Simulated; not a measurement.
# Te, r2SCAN: a self-consistent calculation at fixed positions

Program: an electronic-structure code (development build), plane waves with its own PAW datasets. The cell is a known structure type with other elements put in, at an estimated volume. It was generated, and needn't be a real material.

## Input

Lengths are in Å, energies in eV and positions fractional. Keys for the starting density, mixing and convergence are left out.

```yaml
crystal:
  lattice:
    - [-2.180668, 2.180668, 1.795454]
    - [2.180668, -2.180668, 1.795454]
    - [2.180668, 2.180668, -1.795454]
  atoms:
    - { symbol: Te, position: [0.0, 0.0, 0.0] }
kpoints:
  mp_grid: { grid: [6, 6, 6], shift: [0.0, 0.0, 0.0] }
magnetization:
  spin_polarized: false
scf:
  occupations: { method: fermi_dirac }
  lower_state_search: "off"
hamiltonian:
  pseudopotentials: { kind: paw }
  xc: r2scan
basis:
  ecutwfc: 500
```

## Result

- Free energy: -6994.1958 eV per cell, -6994.1958 eV per atom (its zero depends on the PAW datasets)
- Energy extrapolated to zero smearing: -6994.1735 eV per cell
- Valence electrons: 16
- k-points at the start of the run: 30
- Spin: not polarised

Electrons near each atom are the smooth valence density's integral over a sphere (radii in Å: Te 1.40). The spheres may overlap, only waves up to 11 Å⁻¹ are summed, and the values aren't ionic charges.

| Atom | Electrons |
|---|---|
| Te 1 | 13.81 |

Long-wave Fourier components of the smooth valence density, as its integral over the cell times exp(-iG·r), in electrons:

| h k l | d, Å | Re | Im |
|---|---|---|---|
| 0 0 1 | 3.084 | 9.51 | 0.00 |
| 1 -1 0 | 3.084 | 9.51 | 0.00 |
| 0 1 0 | 2.772 | 8.66 | 0.00 |
| 0 1 -1 | 2.772 | 8.66 | 0.00 |
| 1 0 0 | 2.772 | 8.66 | 0.00 |
| 1 0 -1 | 2.772 | 8.66 | 0.00 |
| 1 -1 1 | 2.181 | 6.64 | 0.00 |
| 1 -1 -1 | 2.181 | 6.64 | 0.00 |
| 1 1 -1 | 1.796 | 5.17 | 0.00 |
| 0 1 1 | 1.714 | 4.82 | 0.00 |
| 0 1 -2 | 1.714 | 4.82 | 0.00 |
| 1 0 1 | 1.714 | 4.82 | 0.00 |
| 1 0 -2 | 1.714 | 4.82 | 0.00 |
| 1 -2 0 | 1.714 | 4.82 | 0.00 |

This state isn't known to be the ground state.
